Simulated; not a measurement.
# MnInNi2, a composed functional: a self-consistent calculation at fixed positions

Program: an electronic-structure code (development build), plane waves with its own PAW datasets. The cell matches entry 1537968 of the Crystallography Open Database, at 1.004 times its volume per atom.

## Input

Lengths are in Å, energies in eV and positions fractional. Keys for the starting density, mixing and convergence are left out.

```yaml
crystal:
  lattice:
    - [0.0, 3.041195, 3.041195]
    - [3.041195, 0.0, 3.041195]
    - [3.041195, 3.041195, 0.0]
  atoms:
    - { symbol: Mn, position: [0.5, 0.5, 0.5] }
    - { symbol: In, position: [0.0, 0.0, 0.0] }
    - { symbol: Ni, position: [0.25, 0.25, 0.25] }
    - { symbol: Ni, position: [0.75, 0.75, 0.75] }
kpoints:
  mp_grid: { grid: [5, 5, 5], shift: [0.0, 0.0, 0.0] }
magnetization:
  spin_polarized: false
scf:
  occupations: { method: fermi_dirac }
  lower_state_search: "off"
hamiltonian:
  pseudopotentials: { kind: paw }
  xc:
    exchange: { pbe: { weight: 1.0, kappa: 1.054, mu: 0.2207 } }
    correlation: lyp
basis:
  ecutwfc: 420
```

## Result

- Free energy: -21185.9383 eV per cell, -5296.4846 eV per atom (its zero depends on the PAW datasets)
- Energy extrapolated to zero smearing: -21185.7796 eV per cell
- Valence electrons: 64
- k-points at the start of the run: 10
- Spin: not polarised

Electrons near each atom are the smooth valence density's integral over a sphere (radii in Å: Mn 1.40, In 1.40, Ni 1.38). The spheres may overlap, only waves up to 11 Å⁻¹ are summed, and the values aren't ionic charges.

| Atom | Electrons |
|---|---|
| Mn 1 | 14.46 |
| In 2 | 11.82 |
| Ni 3 | 17.66 |
| Ni 4 | 17.66 |

Long-wave Fourier components of the smooth valence density, as its integral over the cell times exp(-iG·r), in electrons:

| h k l | d, Å | Re | Im |
|---|---|---|---|
| 1 1 1 | 3.512 | -2.79 | 0.00 |
| 0 1 0 | 3.512 | -2.79 | 0.00 |
| 1 0 0 | 3.512 | -2.79 | 0.00 |
| 0 0 1 | 3.512 | -2.79 | 0.00 |
| 0 1 1 | 3.041 | -9.32 | 0.00 |
| 1 0 1 | 3.041 | -9.32 | 0.00 |
| 1 1 0 | 3.041 | -9.32 | 0.00 |
| 0 1 -1 | 2.150 | 35.5 | 0.00 |
| 1 0 -1 | 2.150 | 35.5 | 0.00 |
| 1 1 2 | 2.150 | 35.5 | 0.00 |
| 1 2 1 | 2.150 | 35.5 | 0.00 |
| 1 -1 0 | 2.150 | 35.5 | 0.00 |
| 2 1 1 | 2.150 | 35.5 | 0.00 |
| 0 2 1 | 1.834 | -2.67 | 0.00 |

This state isn't known to be the ground state.
